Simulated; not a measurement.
# Si2Ir3Er, r2SCAN: a self-consistent calculation at fixed positions

Program: an electronic-structure code (development build), plane waves with its own PAW datasets. The cell is a known structure type with other elements put in, then strained and with its atoms displaced. It was generated, and needn't be a real material.

## Input

Lengths are in Å, energies in eV and positions fractional. Keys for the starting density, mixing and convergence are left out.

```yaml
crystal:
  lattice:
    - [5.80196, -0.016184, -0.006368]
    - [2.915011, -4.993529, -0.010737]
    - [0.073308, -0.005187, -3.337663]
  atoms:
    - { symbol: Si, position: [0.341337, 0.3142, 0.993877] }
    - { symbol: Si, position: [0.669386, 0.663909, 0.995631] }
    - { symbol: Ir, position: [0.501352, 0.507283, 0.513756] }
    - { symbol: Ir, position: [0.003096, 0.501155, 0.500463] }
    - { symbol: Ir, position: [0.489719, 0.001849, 0.470478] }
    - { symbol: Er, position: [0.000589, 0.992616, 0.007474] }
kpoints:
  mp_grid: { grid: [4, 4, 5], shift: [0.5, 0.0, 0.5] }
magnetization:
  spin_polarized: false
scf:
  occupations: { method: fermi_dirac }
  lower_state_search: standard
hamiltonian:
  pseudopotentials: { kind: paw }
  xc: r2scan
basis:
  ecutwfc: 500
```

## Result

- Free energy: -49225.8080 eV per cell, -8204.3013 eV per atom (its zero depends on the PAW datasets)
- Energy extrapolated to zero smearing: -49225.5959 eV per cell
- Valence electrons: 81
- k-points at the start of the run: 40
- Spin: not polarised

Electrons near each atom are the smooth valence density's integral over a sphere (radii in Å: Si 1.40, Ir 1.40, Er 1.40). The spheres may overlap, only waves up to 11 Å⁻¹ are summed, and the values aren't ionic charges.

| Atom | Electrons |
|---|---|
| Si 1 | 4.48 |
| Si 2 | 4.49 |
| Ir 3 | 16.33 |
| Ir 4 | 16.35 |
| Ir 5 | 16.46 |
| Er 6 | 19.88 |

Long-wave Fourier components of the smooth valence density, as its integral over the cell times exp(-iG·r), in electrons:

| h k l | d, Å | Re | Im |
|---|---|---|---|
| 1 1 0 | 5.026 | 1.83 | -0.44 |
| 1 0 0 | 5.002 | 1.95 | -1.04 |
| 0 1 0 | 4.985 | 2.22 | 1.28 |
| 0 0 1 | 3.338 | -14.5 | -1.69 |
| 2 1 0 | 2.900 | 6.22 | 2.76 |
| 1 2 0 | 2.891 | 6.21 | 1.76 |
| 1 -1 0 | 2.877 | 6.20 | -1.20 |
| 1 1 1 | 2.808 | 22.1 | 3.16 |
| 1 0 1 | 2.800 | 21.9 | 0.94 |
| 0 1 1 | 2.777 | 22.3 | -3.05 |
| 0 1 -1 | 2.770 | 22.3 | 3.46 |
| 1 1 -1 | 2.753 | 21.8 | -0.53 |
| 1 0 -1 | 2.753 | 21.8 | 0.39 |
| 2 2 0 | 2.513 | 36.6 | 0.54 |

This state isn't known to be the ground state.
